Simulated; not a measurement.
# Pb2Cl2F2, a composed functional: a self-consistent calculation at fixed positions

Program: an electronic-structure code (development build), plane waves with its own PAW datasets. The cell is a known structure type with other elements put in, at an estimated volume, with no exact symmetry. It was generated, and needn't be a real material.

## Input

Lengths are in Å, energies in eV and positions fractional. Keys for the starting density, mixing and convergence are left out.

```yaml
crystal:
  lattice:
    - [4.09853914, 0.02755842, 0.02708782]
    - [0.02755842, 4.07842076, -0.03776436]
    - [0.04775142, -0.06657341, 7.19858763]
  atoms:
    - { symbol: Pb, position: [0.998114, 0.507655, 0.204658] }
    - { symbol: Pb, position: [0.503606, 0.013484, 0.800569] }
    - { symbol: Cl, position: [0.99357, 0.501373, 0.653536] }
    - { symbol: Cl, position: [0.508783, 0.011087, 0.352942] }
    - { symbol: F, position: [0.504179, 0.500928, 0.0096] }
    - { symbol: F, position: [0.996597, 0.998185, 0.00142] }
kpoints:
  mp_grid: { grid: [5, 5, 3], shift: [0.5, 0.5, 0.5] }
magnetization:
  spin_polarized: false
scf:
  occupations: { method: fermi_dirac, width: 0.0136 }
  lower_state_search: "off"
hamiltonian:
  pseudopotentials: { kind: paw }
  xc: { exchange: b88, correlation: lyp }
basis:
  ecutwfc: 420
```

## Result

- Free energy: -27665.4270 eV per cell, -4610.9045 eV per atom (its zero depends on the PAW datasets)
- Energy extrapolated to zero smearing: -27665.4270 eV per cell
- Valence electrons: 56
- k-points at the start of the run: 38
- Spin: not polarised

Electrons near each atom are the smooth valence density's integral over a sphere (radii in Å: Pb 1.40, Cl 1.28, F 0.96). The spheres may overlap, only waves up to 11 Å⁻¹ are summed, and the values aren't ionic charges.

| Atom | Electrons |
|---|---|
| Pb 1 | 11.76 |
| Pb 2 | 11.76 |
| Cl 3 | 6.22 |
| Cl 4 | 6.22 |
| F 5 | 6.70 |
| F 6 | 6.70 |

Long-wave Fourier components of the smooth valence density, as its integral over the cell times exp(-iG·r), in electrons:

| h k l | d, Å | Re | Im |
|---|---|---|---|
| 0 0 1 | 7.197 | 13.3 | -0.44 |
| 1 0 0 | 4.098 | 0.01 | 1.09 |
| 0 1 0 | 4.078 | -0.03 | -0.53 |
| 0 0 2 | 3.599 | -5.26 | -0.23 |
| 1 0 1 | 3.582 | -0.15 | -9.04 |
| 0 1 -1 | 3.576 | -0.68 | -9.58 |
| 1 0 -1 | 3.541 | -0.09 | 9.22 |
| 0 1 1 | 3.520 | 0.94 | 9.80 |
| 1 1 0 | 2.910 | -10.3 | 1.35 |
| 1 -1 0 | 2.871 | -10.1 | -1.13 |
| 0 1 -2 | 2.723 | -0.19 | -13.5 |
| 1 0 2 | 2.722 | -0.53 | -12.8 |
| 1 1 -1 | 2.702 | 10.0 | 0.47 |
| 1 1 1 | 2.695 | 9.85 | -0.22 |

This state isn't known to be the ground state.
